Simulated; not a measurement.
# Pd3La, PBEsol: a self-consistent calculation at fixed positions

Program: an electronic-structure code (development build), plane waves with its own PAW datasets. The cell matches entry 1538987 of the Crystallography Open Database, at 0.968 times its volume per atom.

## Input

Lengths are in Å, energies in eV and positions fractional. Keys for the starting density, mixing and convergence are left out.

```yaml
crystal:
  lattice:
    - [4.1790128, 0.0, 0.0]
    - [0.0, 4.1790128, 0.0]
    - [0.0, 0.0, 4.1790128]
  atoms:
    - { symbol: Pd, position: [0.0, 0.5, 0.5], spin: 1, spin_axis: [-0.79027, 0.51516, 0.3318] }
    - { symbol: Pd, position: [0.5, 0.0, 0.5], spin: 1, spin_axis: [-0.8774, -0.43358, -0.20536] }
    - { symbol: Pd, position: [0.5, 0.5, 0.0], spin: 1, spin_axis: [0.18257, -0.90652, 0.38064] }
    - { symbol: La, position: [0.0, 0.0, 0.0] }
kpoints:
  mp_grid: { grid: [4, 4, 4], shift: [0.5, 0.5, 0.5] }
magnetization:
  noncollinear: true
  spin_orbit: false
scf:
  occupations: { method: gaussian, width: 0.0658 }
hamiltonian:
  pseudopotentials: { kind: paw }
  xc: pbesol
basis:
  ecutwfc: 420
```

## Result

- Free energy: -26884.2546 eV per cell, -6721.0636 eV per atom (its zero depends on the PAW datasets)
- Energy extrapolated to zero smearing: -26884.2482 eV per cell
- Valence electrons: 65
- k-points at the start of the run: 8
- Spin: spinor wavefunctions, with every site's spin moment under 0.01 μB

Electrons near each atom are the smooth valence density's integral over a sphere (radii in Å: Pd 1.40, La 1.40). The spheres may overlap, only waves up to 11 Å⁻¹ are summed, and the values aren't ionic charges.

| Atom | Electrons |
|---|---|
| Pd 1 | 17.30 |
| Pd 2 | 17.30 |
| Pd 3 | 17.30 |
| La 4 | 8.42 |

Long-wave Fourier components of the smooth valence density, as its integral over the cell times exp(-iG·r), in electrons:

| h k l | d, Å | Re | Im |
|---|---|---|---|
| 0 0 1 | 4.179 | -8.00 | 0.00 |
| 0 1 0 | 4.179 | -8.00 | 0.00 |
| 1 0 0 | 4.179 | -8.00 | 0.00 |
| 0 1 1 | 2.955 | -7.58 | 0.00 |
| 0 1 -1 | 2.955 | -7.58 | 0.00 |
| 1 0 1 | 2.955 | -7.58 | 0.00 |
| 1 0 -1 | 2.955 | -7.58 | 0.00 |
| 1 1 0 | 2.955 | -7.58 | 0.00 |
| 1 -1 0 | 2.955 | -7.58 | 0.00 |
| 1 1 1 | 2.413 | 30.9 | 0.00 |
| 1 1 -1 | 2.413 | 30.9 | 0.00 |
| 1 -1 1 | 2.413 | 30.9 | 0.00 |
| 1 -1 -1 | 2.413 | 30.9 | 0.00 |
| 0 0 2 | 2.090 | 25.2 | 0.00 |

This state isn't known to be the ground state.
